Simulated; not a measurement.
# N3ZrCa, HSE06: a self-consistent calculation at fixed positions

Program: an electronic-structure code (development build), plane waves with its own PAW datasets. The cell is a known structure type with other elements put in, at an estimated volume. It was generated, and needn't be a real material.

## Input

Lengths are in Å, energies in eV and positions fractional. Keys for the starting density, mixing and convergence are left out.

```yaml
crystal:
  lattice:
    - [4.001574, 0.0, 0.0]
    - [0.0, 4.001574, 0.0]
    - [0.0, 0.0, 4.001574]
  atoms:
    - { symbol: "N", position: [0.5, 0.5, 0.0] }
    - { symbol: "N", position: [0.0, 0.5, 0.5] }
    - { symbol: "N", position: [0.5, 0.0, 0.5] }
    - { symbol: Zr, position: [0.5, 0.5, 0.5] }
    - { symbol: Ca, position: [0.0, 0.0, 0.0] }
kpoints:
  mp_grid: { grid: [3, 3, 3], shift: [0, 0, 0] }
magnetization:
  spin_polarized: false
scf:
  occupations: { method: fermi_dirac }
hamiltonian:
  pseudopotentials: { kind: paw }
  xc: hse06
basis:
  ecutwfc: 420
```

## Result

The hybrid ran on the mesh above. Its free energy and density were then corrected to a 5×5×5 mesh, by adding the change that a PBE run showed between the two meshes.

- Free energy: -7154.1838 eV per cell, -1430.8368 eV per atom (its zero depends on the PAW datasets)
- Valence electrons: 37
- k-points at the start of the run: 4
- Spin: not polarised

Electrons near each atom are the smooth valence density's integral over a sphere (radii in Å: N 1.02, Zr 1.40, Ca 1.40). The spheres may overlap, only waves up to 11 Å⁻¹ are summed, and the values aren't ionic charges.

| Atom | Electrons |
|---|---|
| N 1 | 4.84 |
| N 2 | 4.84 |
| N 3 | 4.84 |
| Zr 4 | 11.31 |
| Ca 5 | 8.36 |

Long-wave Fourier components of the smooth valence density, as its integral over the cell times exp(-iG·r), in electrons:

| h k l | d, Å | Re | Im |
|---|---|---|---|
| 0 0 1 | 4.002 | -4.99 | 0.00 |
| 0 1 0 | 4.002 | -4.99 | 0.00 |
| 1 0 0 | 4.002 | -4.99 | 0.00 |
| 0 1 1 | 2.829 | 7.54 | 0.00 |
| 0 1 -1 | 2.829 | 7.54 | 0.00 |
| 1 0 1 | 2.829 | 7.54 | 0.00 |
| 1 0 -1 | 2.829 | 7.54 | 0.00 |
| 1 1 0 | 2.829 | 7.54 | 0.00 |
| 1 -1 0 | 2.829 | 7.54 | 0.00 |
| 1 1 1 | 2.310 | 7.89 | 0.00 |
| 1 1 -1 | 2.310 | 7.89 | 0.00 |
| 1 -1 1 | 2.310 | 7.89 | 0.00 |
| 1 -1 -1 | 2.310 | 7.89 | 0.00 |
| 0 0 2 | 2.001 | 12.9 | 0.00 |

This state isn't known to be the ground state.
